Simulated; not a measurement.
# NdAs6C3H3, PBE: a self-consistent calculation at fixed positions

Program: an electronic-structure code (development build), plane waves with its own PAW datasets. The cell is a known structure type with other elements put in, then strained and with its atoms displaced. It was generated, and needn't be a real material.

## Input

Lengths are in Å, energies in eV and positions fractional. Keys for the starting density, mixing and convergence are left out.

```yaml
crystal:
  lattice:
    - [6.29548, 3.551157, 1.601222]
    - [-6.340386, 3.651231, 1.5509]
    - [0.064213, -7.289164, 1.771932]
  atoms:
    - { symbol: Nd, position: [0.814326, 0.814188, 0.808936] }
    - { symbol: As, position: [0.209527, 0.211764, 0.464634] }
    - { symbol: As, position: [0.465549, 0.202964, 0.197658] }
    - { symbol: As, position: [0.196921, 0.465459, 0.209371] }
    - { symbol: As, position: [0.902487, 0.519759, 0.924748] }
    - { symbol: As, position: [0.904152, 0.910314, 0.504267] }
    - { symbol: As, position: [0.529752, 0.921547, 0.919573] }
    - { symbol: C, position: [0.179671, 0.628984, 0.171254] }
    - { symbol: C, position: [0.173395, 0.173494, 0.633619] }
    - { symbol: C, position: [0.643622, 0.180827, 0.185247] }
    - { symbol: H, position: [0.400151, 0.932309, 0.41323] }
    - { symbol: H, position: [0.421897, 0.431132, 0.952105] }
    - { symbol: H, position: [0.939076, 0.425241, 0.422582] }
kpoints:
  mp_grid: { grid: [4, 4, 4], shift: [0.5, 0.0, 0.5] }
magnetization:
  spin_polarized: false
scf:
  occupations: { method: fermi_dirac }
  lower_state_search: "off"
hamiltonian:
  pseudopotentials: { kind: paw }
  xc: pbe
basis:
  ecutwfc: 420
```

## Result

- Free energy: -37240.9751 eV per cell, -2864.6904 eV per atom (its zero depends on the PAW datasets)
- Energy extrapolated to zero smearing: -37240.6936 eV per cell
- Valence electrons: 119
- k-points at the start of the run: 32
- Spin: not polarised

Electrons near each atom are the smooth valence density's integral over a sphere (radii in Å: Nd 1.40, As 1.40, C 1.06, H 0.66). The spheres may overlap, only waves up to 11 Å⁻¹ are summed, and the values aren't ionic charges.

| Atom | Electrons |
|---|---|
| Nd 1 | 11.59 |
| As 2 | 14.95 |
| As 3 | 15.19 |
| As 4 | 15.24 |
| As 5 | 14.79 |
| As 6 | 15.12 |
| As 7 | 14.93 |
| C 8 | 5.57 |
| C 9 | 5.50 |
| C 10 | 5.64 |
| H 11 | 0.61 |
| H 12 | 0.57 |
| H 13 | 0.63 |

Long-wave Fourier components of the smooth valence density, as its integral over the cell times exp(-iG·r), in electrons:

| h k l | d, Å | Re | Im |
|---|---|---|---|
| 0 1 -1 | 6.335 | 11.2 | -0.88 |
| 1 -1 0 | 6.317 | 11.2 | 0.32 |
| 1 0 -1 | 6.250 | 10.8 | 3.06 |
| 0 0 1 | 4.545 | 8.07 | -9.24 |
| 1 0 0 | 4.463 | 7.21 | -4.72 |
| 0 1 0 | 4.452 | 7.15 | -7.32 |
| 1 -1 1 | 3.713 | -37.1 | 5.80 |
| 1 -2 1 | 3.667 | -23.3 | -2.65 |
| 1 -1 -1 | 3.666 | -37.6 | -9.05 |
| 1 1 -2 | 3.628 | -22.8 | -3.05 |
| 2 -1 -1 | 3.618 | -23.0 | 0.07 |
| 1 1 -1 | 3.587 | -36.0 | 4.63 |
| 0 1 -2 | 3.224 | 28.5 | 1.33 |
| 1 0 -2 | 3.198 | 28.5 | 2.75 |

This state isn't known to be the ground state.
